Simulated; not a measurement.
# C2Pr, a composed functional: a self-consistent calculation at fixed positions

Program: an electronic-structure code (development build), plane waves with its own PAW datasets. The cell is a known structure type with other elements put in, at an estimated volume. It was generated, and needn't be a real material.

## Input

Lengths are in Å, energies in eV and positions fractional. Keys for the starting density, mixing and convergence are left out.

```yaml
crystal:
  lattice:
    - [0.0, 3.649819, 0.0]
    - [3.649819, 0.0, 0.0]
    - [1.82491, 1.82491, -3.109992]
  atoms:
    - { symbol: C, position: [0.388, 0.388, 0.224] }
    - { symbol: C, position: [0.612, 0.612, 0.776] }
    - { symbol: Pr, position: [0.0, 0.0, 0.0] }
kpoints:
  mp_grid: { grid: [6, 6, 6], shift: [0.0, 0.0, 0.5] }
magnetization:
  spin_polarized: false
scf:
  occupations: { method: gaussian, width: 0.2398 }
  lower_state_search: standard
hamiltonian:
  pseudopotentials: { kind: paw }
  xc: { exchange: r2scan, correlation: pbesol }
basis:
  ecutwfc: 500
```

## Result

- Free energy: -7463.8150 eV per cell, -2487.9383 eV per atom (its zero depends on the PAW datasets)
- Energy extrapolated to zero smearing: -7463.7142 eV per cell
- Valence electrons: 21
- k-points at the start of the run: 108 (the crystal's symmetry wasn't imposed)
- Spin: not polarised

Electrons near each atom are the smooth valence density's integral over a sphere (radii in Å: C 1.06, Pr 1.40). The spheres may overlap, only waves up to 11 Å⁻¹ are summed, and the values aren't ionic charges.

| Atom | Electrons |
|---|---|
| C 1 | 4.11 |
| C 2 | 4.11 |
| Pr 3 | 10.49 |

Long-wave Fourier components of the smooth valence density, as its integral over the cell times exp(-iG·r), in electrons:

| h k l | d, Å | Re | Im |
|---|---|---|---|
| 0 1 1 | 3.148 | 2.15 | 0.00 |
| 1 0 1 | 3.148 | 2.16 | 0.00 |
| 0 1 0 | 3.148 | 2.15 | 0.00 |
| 1 0 0 | 3.148 | 2.16 | 0.00 |
| 0 0 1 | 3.110 | 6.34 | 0.00 |
| 1 -1 0 | 2.581 | 8.38 | 0.00 |
| 1 1 1 | 2.581 | 8.38 | 0.00 |
| 1 1 2 | 1.986 | 2.64 | 0.00 |
| 1 -1 1 | 1.986 | 2.64 | 0.00 |
| 1 -1 -1 | 1.986 | 2.64 | 0.00 |
| 1 1 0 | 1.986 | 2.64 | 0.00 |
| 0 2 1 | 1.825 | 3.52 | 0.00 |
| 2 0 1 | 1.825 | 3.52 | 0.00 |
| 0 1 2 | 1.803 | 2.46 | 0.00 |

This state isn't known to be the ground state.
